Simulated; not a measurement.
# Na, PBE: a self-consistent calculation at fixed positions

Program: an electronic-structure code (development build), plane waves with its own PAW datasets. The system is an isolated atom, molecule or cluster in a periodic box.

## Input

Lengths are in Å, energies in eV and positions fractional. Keys for the starting density, mixing and convergence are left out.

```yaml
crystal:
  lattice:
    - [9.148447, 0.0, 0.0]
    - [0.0, 8.864508, 0.0]
    - [0.0, 0.0, 9.40266]
  atoms:
    - { symbol: Na, position: [0.725643, 0.681986, 0.580326] }
kpoints:
  mp_grid: { grid: [1, 1, 1], shift: [0.0, 0.0, 0.0] }
magnetization:
  spin_polarized: false
scf:
  occupations: { method: fermi_dirac }
  lower_state_search: "off"
hamiltonian:
  pseudopotentials: { kind: paw }
  xc: pbe
basis:
  ecutwfc: 420
```

## Result

- Free energy: -1485.3299 eV per cell, -1485.3299 eV per atom (its zero depends on the PAW datasets)
- Energy extrapolated to zero smearing: -1485.2606 eV per cell
- Valence electrons: 9
- k-points at the start of the run: 1
- Spin: not polarised

Electrons near each atom are the smooth valence density's integral over a sphere (radii in Å: Na 1.40). The spheres may overlap, only waves up to 11 Å⁻¹ are summed, and the values aren't ionic charges.

| Atom | Electrons |
|---|---|
| Na 1 | 8.15 |

Long-wave Fourier components of the smooth valence density, as its integral over the cell times exp(-iG·r), in electrons:

| h k l | d, Å | Re | Im |
|---|---|---|---|
| 0 0 1 | 9.403 | -7.43 | 4.10 |
| 1 0 0 | 9.148 | -1.29 | 8.35 |
| 0 1 0 | 8.864 | -3.49 | 7.66 |
| 1 0 1 | 6.557 | -2.79 | -7.60 |
| 1 0 -1 | 6.557 | 4.95 | -6.41 |
| 0 1 1 | 6.450 | -0.62 | -8.05 |
| 0 1 -1 | 6.450 | 6.48 | -4.81 |
| 1 1 0 | 6.366 | -6.73 | -4.42 |
| 1 -1 0 | 6.366 | 7.75 | -2.18 |
| 1 1 1 | 5.271 | 7.76 | 0.59 |
| 1 1 -1 | 5.271 | 3.63 | 6.88 |
| 1 -1 1 | 5.271 | -5.54 | 5.47 |
| 1 -1 -1 | 5.271 | -7.57 | -1.78 |
| 0 0 2 | 4.701 | 4.05 | -6.44 |

This state isn't known to be the ground state.
